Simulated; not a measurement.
# Se4Na2, r2SCAN: a self-consistent calculation at fixed positions

Program: an electronic-structure code (development build), plane waves with its own PAW datasets. The cell is a known structure type with other elements put in, at an estimated volume. It was generated, and needn't be a real material.

## Input

Lengths are in Å, energies in eV and positions fractional. Keys for the starting density, mixing and convergence are left out.

```yaml
crystal:
  lattice:
    - [4.071531, 0.0, 0.0]
    - [0.0, 4.071531, 0.0]
    - [0.0, 0.0, 8.215124]
  atoms:
    - { symbol: Se, position: [0.0, 0.0, 0.0] }
    - { symbol: Se, position: [0.5, 0.5, 0.0] }
    - { symbol: Se, position: [0.5, 0.0, 0.625] }
    - { symbol: Se, position: [0.0, 0.5, 0.375] }
    - { symbol: Na, position: [0.5, 0.0, 0.26] }
    - { symbol: Na, position: [0.0, 0.5, 0.74] }
kpoints:
  mp_grid: { grid: [5, 5, 3], shift: [0.5, 0.5, 0.5] }
magnetization:
  spin_polarized: false
scf:
  occupations: { method: gaussian, width: 0.2406 }
  lower_state_search: "off"
hamiltonian:
  pseudopotentials: { kind: paw }
  xc: r2scan
basis:
  ecutwfc: 500
```

## Result

- Free energy: -24890.8361 eV per cell, -4148.4727 eV per atom (its zero depends on the PAW datasets)
- Energy extrapolated to zero smearing: -24890.7313 eV per cell
- Valence electrons: 82
- k-points at the start of the run: 12
- Spin: not polarised

Electrons near each atom are the smooth valence density's integral over a sphere (radii in Å: Se 1.40, Na 1.40). The spheres may overlap, only waves up to 11 Å⁻¹ are summed, and the values aren't ionic charges.

| Atom | Electrons |
|---|---|
| Se 1 | 14.78 |
| Se 2 | 14.78 |
| Se 3 | 14.71 |
| Se 4 | 14.71 |
| Na 5 | 8.31 |
| Na 6 | 8.31 |

Long-wave Fourier components of the smooth valence density, as its integral over the cell times exp(-iG·r), in electrons:

| h k l | d, Å | Re | Im |
|---|---|---|---|
| 0 0 1 | 8.215 | 7.64 | 0.00 |
| 0 0 2 | 4.108 | 10.7 | 0.00 |
| 0 1 1 | 3.648 | 0.00 | 2.92 |
| 0 1 -1 | 3.648 | 0.00 | -2.92 |
| 1 0 1 | 3.648 | 0.00 | -2.92 |
| 1 0 -1 | 3.648 | 0.00 | 2.92 |
| 0 1 2 | 2.892 | 0.00 | -19.5 |
| 0 1 -2 | 2.892 | 0.00 | 19.5 |
| 1 0 2 | 2.892 | 0.00 | 19.5 |
| 1 0 -2 | 2.892 | 0.00 | -19.5 |
| 1 1 0 | 2.879 | -12.9 | 0.00 |
| 1 -1 0 | 2.879 | -12.9 | 0.00 |
| 0 0 3 | 2.738 | 36.9 | 0.00 |
| 1 1 1 | 2.717 | 35.3 | 0.00 |

This state isn't known to be the ground state.
